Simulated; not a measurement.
# Zn8Sb8Sr4Si, a composed functional: a self-consistent calculation at fixed positions

Program: an electronic-structure code (development build), plane waves with its own PAW datasets. The cell is a crystal's, with a point defect. It was generated, and needn't be a real material.

## Input

Lengths are in Å, energies in eV and positions fractional. Keys for the starting density, mixing and convergence are left out.

```yaml
crystal:
  lattice:
    - [7.034499, 4.052441, 0.014259]
    - [-4.715378, 8.149416, -0.006733]
    - [0.014681, 0.002, 7.80402]
  atoms:
    - { symbol: Zn, position: [0.171381, 0.255426, 0.604147] }
    - { symbol: Zn, position: [0.163134, 0.748085, 0.620607] }
    - { symbol: Zn, position: [0.688682, 0.973745, 0.629471] }
    - { symbol: Zn, position: [0.669585, 0.478412, 0.638784] }
    - { symbol: Zn, position: [0.332902, 0.519604, 0.33214] }
    - { symbol: Zn, position: [0.324299, 0.011328, 0.293793] }
    - { symbol: Zn, position: [0.859847, 0.244333, 0.375044] }
    - { symbol: Zn, position: [0.843298, 0.760331, 0.426586] }
    - { symbol: Sb, position: [0.1716, 0.232213, 0.255232] }
    - { symbol: Sb, position: [0.162011, 0.744469, 0.266591] }
    - { symbol: Sb, position: [0.691837, 0.990557, 0.241896] }
    - { symbol: Sb, position: [0.629491, 0.511606, 0.284037] }
    - { symbol: Sb, position: [0.310286, 0.482353, 0.721821] }
    - { symbol: Sb, position: [0.322805, 0.995176, 0.73934] }
    - { symbol: Sb, position: [0.829148, 0.265646, 0.738652] }
    - { symbol: Sb, position: [0.836913, 0.776238, 0.747333] }
    - { symbol: Sr, position: [0.983963, 0.005872, 0.996799] }
    - { symbol: Sr, position: [0.013463, 0.483328, 0.010042] }
    - { symbol: Sr, position: [0.515518, 0.267119, 0.967166] }
    - { symbol: Sr, position: [0.514693, 0.762671, 0.056319] }
    - { symbol: Si, position: [0.030105, 0.009865, 0.456906] }
kpoints:
  mp_grid: { grid: [3, 2, 3], shift: [0.5, 0.0, 0.5] }
magnetization:
  spin_polarized: false
scf:
  occupations: { method: fermi_dirac }
  lower_state_search: "off"
hamiltonian:
  pseudopotentials: { kind: paw }
  xc: { exchange: pbe, correlation: none }
basis:
  ecutwfc: 420
```

## Result

- Free energy: -92109.5146 eV per cell, -4386.1674 eV per atom (its zero depends on the PAW datasets)
- Energy extrapolated to zero smearing: -92109.4240 eV per cell
- Valence electrons: 260
- k-points at the start of the run: 10
- Spin: not polarised

Electrons near each atom are the smooth valence density's integral over a sphere (radii in Å: Zn 1.40, Sb 1.40, Sr 1.40, Si 1.40). The spheres may overlap, only waves up to 11 Å⁻¹ are summed, and the values aren't ionic charges.

| Atom | Electrons |
|---|---|
| Zn 1 | 11.18 |
| Zn 2 | 11.10 |
| Zn 3 | 11.15 |
| Zn 4 | 11.11 |
| Zn 5 | 11.28 |
| Zn 6 | 11.25 |
| Zn 7 | 11.09 |
| Zn 8 | 11.18 |
| Sb 9 | 13.30 |
| Sb 10 | 13.22 |
| Sb 11 | 13.20 |
| Sb 12 | 13.23 |
| Sb 13 | 13.20 |
| Sb 14 | 13.09 |
| Sb 15 | 13.26 |
| Sb 16 | 13.32 |
| Sr 17 | 8.08 |
| Sr 18 | 8.00 |
| Sr 19 | 8.01 |
| Sr 20 | 8.05 |
| Si 21 | 3.05 |

Long-wave Fourier components of the smooth valence density, as its integral over the cell times exp(-iG·r), in electrons:

| h k l | d, Å | Re | Im |
|---|---|---|---|
| 0 1 0 | 9.415 | 5.99 | 0.14 |
| 1 0 0 | 8.118 | 9.35 | -2.13 |
| 0 0 1 | 7.804 | -37.0 | -4.47 |
| 1 -1 0 | 6.154 | 12.6 | 6.63 |
| 1 1 0 | 6.143 | 6.33 | 3.84 |
| 0 1 -1 | 6.013 | -0.27 | -0.32 |
| 0 1 1 | 6.004 | 6.97 | -6.45 |
| 1 0 1 | 5.636 | -18.4 | 3.40 |
| 1 0 -1 | 5.616 | 1.19 | -6.03 |
| 1 -1 1 | 4.841 | -0.26 | -3.20 |
| 1 1 1 | 4.831 | -12.6 | -5.74 |
| 1 -1 -1 | 4.824 | -16.2 | 3.78 |
| 1 1 -1 | 4.823 | 3.31 | 2.51 |
| 0 2 0 | 4.708 | 2.03 | 12.1 |

This state isn't known to be the ground state.
